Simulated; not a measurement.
# LiZn15O16, PBE +U: a self-consistent calculation at fixed positions

Program: an electronic-structure code (development build), plane waves with its own PAW datasets. The cell is a crystal's, with a point defect. It was generated, and needn't be a real material.

## Input

Lengths are in Å, energies in eV and positions fractional. Keys for the starting density, mixing and convergence are left out.

```yaml
crystal:
  lattice:
    - [6.52610769, 0.0, 0.0]
    - [-3.26305384, 5.65177504, 0.0]
    - [0.0, 0.0, 10.53966391]
  atoms:
    - { symbol: Li, position: [0.166666667, 0.833333333, 0.0] }
    - { symbol: Zn, position: [0.166666667, 0.833333333, 0.5] }
    - { symbol: Zn, position: [0.166666667, 0.333333333, 0.0] }
    - { symbol: Zn, position: [0.166666667, 0.333333333, 0.5] }
    - { symbol: Zn, position: [0.666666667, 0.833333333, 0.0] }
    - { symbol: Zn, position: [0.666666667, 0.833333333, 0.5] }
    - { symbol: Zn, position: [0.666666667, 0.333333333, 0.0] }
    - { symbol: Zn, position: [0.666666667, 0.333333333, 0.5] }
    - { symbol: Zn, position: [0.333333333, 0.666666667, 0.25] }
    - { symbol: Zn, position: [0.333333333, 0.666666667, 0.75] }
    - { symbol: Zn, position: [0.333333333, 0.166666667, 0.25] }
    - { symbol: Zn, position: [0.333333333, 0.166666667, 0.75] }
    - { symbol: Zn, position: [0.833333333, 0.666666667, 0.25] }
    - { symbol: Zn, position: [0.833333333, 0.666666667, 0.75] }
    - { symbol: Zn, position: [0.833333333, 0.166666667, 0.25] }
    - { symbol: Zn, position: [0.833333333, 0.166666667, 0.75] }
    - { symbol: O, position: [0.166666667, 0.833333333, 0.1895] }
    - { symbol: O, position: [0.166666667, 0.833333333, 0.6895] }
    - { symbol: O, position: [0.166666667, 0.333333333, 0.1895] }
    - { symbol: O, position: [0.166666667, 0.333333333, 0.6895] }
    - { symbol: O, position: [0.666666667, 0.833333333, 0.1895] }
    - { symbol: O, position: [0.666666667, 0.833333333, 0.6895] }
    - { symbol: O, position: [0.666666667, 0.333333333, 0.1895] }
    - { symbol: O, position: [0.666666667, 0.333333333, 0.6895] }
    - { symbol: O, position: [0.333333333, 0.666666667, 0.4395] }
    - { symbol: O, position: [0.333333333, 0.666666667, 0.9395] }
    - { symbol: O, position: [0.333333333, 0.166666667, 0.4395] }
    - { symbol: O, position: [0.333333333, 0.166666667, 0.9395] }
    - { symbol: O, position: [0.833333333, 0.666666667, 0.4395] }
    - { symbol: O, position: [0.833333333, 0.666666667, 0.9395], spin: 1.0 }
    - { symbol: O, position: [0.833333333, 0.166666667, 0.4395] }
    - { symbol: O, position: [0.833333333, 0.166666667, 0.9395] }
kpoints:
  mp_grid: { grid: [3, 3, 2], shift: [0.0, 0.0, 0.5] }
magnetization:
  spin_polarized: true
scf:
  occupations: { method: fermi_dirac, width: 0.0127 }
hamiltonian:
  pseudopotentials: { kind: paw }
  xc: pbe
  hubbard:
    projectors: all-electron-ortho-atomic
    sites: [{ species: O, l: p, u_eff: 8.93 }]
basis:
  ecutwfc: 420
```

## Result

- Free energy: -59038.2451 eV per cell, -1844.9452 eV per atom (its zero depends on the PAW datasets)
- Energy extrapolated to zero smearing: -59038.2451 eV per cell
- Valence electrons: 279
- k-points at the start of the run: 6
- Spin: collinear

Electrons near each atom are the smooth valence density's integral over a sphere (radii in Å: Li 1.40, Zn 1.40, O 0.95). The spheres may overlap, only waves up to 11 Å⁻¹ are summed, and the values aren't ionic charges. The spin moments are the program's own, from other spheres that don't overlap.

| Atom | Electrons | Spin moment, μB |
|---|---|---|
| Li 1 | 3.42 | 0.01 |
| Zn 2 | 11.66 | 0.00 |
| Zn 3 | 11.68 | 0.00 |
| Zn 4 | 11.66 | 0.00 |
| Zn 5 | 11.64 | 0.02 |
| Zn 6 | 11.66 | 0.00 |
| Zn 7 | 11.64 | 0.02 |
| Zn 8 | 11.66 | 0.00 |
| Zn 9 | 11.66 | 0.00 |
| Zn 10 | 11.67 | 0.00 |
| Zn 11 | 11.66 | 0.00 |
| Zn 12 | 11.67 | 0.00 |
| Zn 13 | 11.68 | 0.00 |
| Zn 14 | 11.64 | 0.01 |
| Zn 15 | 11.67 | 0.00 |
| Zn 16 | 11.68 | 0.00 |
| O 17 | 5.79 | 0.00 |
| O 18 | 5.82 | 0.00 |
| O 19 | 5.82 | 0.00 |
| O 20 | 5.82 | 0.00 |
| O 21 | 5.82 | 0.00 |
| O 22 | 5.82 | 0.00 |
| O 23 | 5.82 | 0.00 |
| O 24 | 5.82 | 0.00 |
| O 25 | 5.82 | 0.00 |
| O 26 | 5.78 | 0.02 |
| O 27 | 5.82 | 0.00 |
| O 28 | 5.78 | 0.02 |
| O 29 | 5.82 | 0.00 |
| O 30 | 5.54 | 0.76 |
| O 31 | 5.82 | 0.00 |
| O 32 | 5.82 | 0.00 |

Long-wave Fourier components of the smooth valence density, as its integral over the cell times exp(-iG·r), in electrons:

| h k l | d, Å | Re | Im |
|---|---|---|---|
| 0 0 1 | 10.540 | -8.76 | -0.13 |
| 1 0 0 | 5.652 | -4.15 | 6.47 |
| 0 1 0 | 5.652 | -3.83 | -7.16 |
| 1 -1 0 | 5.652 | 3.83 | 7.16 |
| 0 0 2 | 5.270 | -8.11 | -0.20 |
| 1 0 1 | 4.981 | -3.97 | 6.28 |
| 1 0 -1 | 4.981 | -4.16 | 6.49 |
| 1 -1 1 | 4.981 | 3.57 | 6.94 |
| 1 -1 -1 | 4.981 | 3.90 | 7.03 |
| 0 1 1 | 4.981 | -3.57 | -6.94 |
| 0 1 -1 | 4.981 | -3.90 | -7.03 |
| 1 0 2 | 3.854 | -3.60 | 5.89 |
| 1 0 -2 | 3.854 | -3.95 | 6.22 |
| 1 -1 2 | 3.854 | 3.30 | 6.36 |

This state isn't known to be the ground state.
